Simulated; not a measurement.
# Se2O6Zn2, r2SCAN: a self-consistent calculation at fixed positions

Program: an electronic-structure code (development build), plane waves with its own PAW datasets. The cell is a known structure type with other elements put in, at an estimated volume. It was generated, and needn't be a real material.

## Input

Lengths are in Å, energies in eV and positions fractional. Keys for the starting density, mixing and convergence are left out.

```yaml
crystal:
  lattice:
    - [4.216718, 0.0, 0.0]
    - [0.0, 5.118051, 0.0]
    - [-1.734829, 0.0, 5.894448]
  atoms:
    - { symbol: Se, position: [0.0859, 0.75, 0.1622] }
    - { symbol: Se, position: [0.9141, 0.25, 0.8378] }
    - { symbol: O, position: [0.7068, 0.75, 0.1267] }
    - { symbol: O, position: [0.2932, 0.25, 0.8733] }
    - { symbol: Zn, position: [0.6389, 0.25, 0.3018] }
    - { symbol: Zn, position: [0.3611, 0.75, 0.6982] }
    - { symbol: O, position: [0.1991, 0.5144, 0.3322] }
    - { symbol: O, position: [0.8009, 0.0144, 0.6678] }
    - { symbol: O, position: [0.8009, 0.4856, 0.6678] }
    - { symbol: O, position: [0.1991, 0.9856, 0.3322] }
kpoints:
  mp_grid: { grid: [5, 4, 3], shift: [0.0, 0.5, 0.5] }
magnetization:
  spin_polarized: false
scf:
  occupations: { method: fermi_dirac }
  lower_state_search: "off"
hamiltonian:
  pseudopotentials: { kind: paw }
  xc: r2scan
basis:
  ecutwfc: 500
```

## Result

- Free energy: -21009.0937 eV per cell, -2100.9094 eV per atom (its zero depends on the PAW datasets)
- Energy extrapolated to zero smearing: -21009.0937 eV per cell
- Valence electrons: 92
- k-points at the start of the run: 16
- Spin: not polarised

Electrons near each atom are the smooth valence density's integral over a sphere (radii in Å: Se 1.40, O 0.95, Zn 1.40). The spheres may overlap, only waves up to 11 Å⁻¹ are summed, and the values aren't ionic charges.

| Atom | Electrons |
|---|---|
| Se 1 | 18.53 |
| Se 2 | 18.53 |
| O 3 | 5.96 |
| O 4 | 5.96 |
| Zn 5 | 10.52 |
| Zn 6 | 10.52 |
| O 7 | 5.92 |
| O 8 | 5.92 |
| O 9 | 5.92 |
| O 10 | 5.92 |

Long-wave Fourier components of the smooth valence density, as its integral over the cell times exp(-iG·r), in electrons:

| h k l | d, Å | Re | Im |
|---|---|---|---|
| 0 0 1 | 5.894 | 4.74 | 0.00 |
| 1 0 0 | 4.045 | 12.8 | 0.00 |
| 1 0 -1 | 3.886 | 16.7 | 0.00 |
| 0 1 1 | 3.865 | 11.9 | 0.00 |
| 0 1 -1 | 3.865 | -11.9 | 0.00 |
| 1 1 0 | 3.174 | 17.0 | 0.00 |
| 1 -1 0 | 3.174 | -17.0 | 0.00 |
| 1 1 -1 | 3.095 | -29.8 | 0.00 |
| 1 -1 -1 | 3.095 | 29.8 | 0.00 |
| 1 0 1 | 2.967 | 2.65 | 0.00 |
| 0 0 2 | 2.947 | -31.5 | 0.00 |
| 1 0 -2 | 2.786 | -7.51 | 0.00 |
| 1 1 1 | 2.567 | 17.6 | 0.00 |
| 1 -1 1 | 2.567 | -17.6 | 0.00 |

This state isn't known to be the ground state.
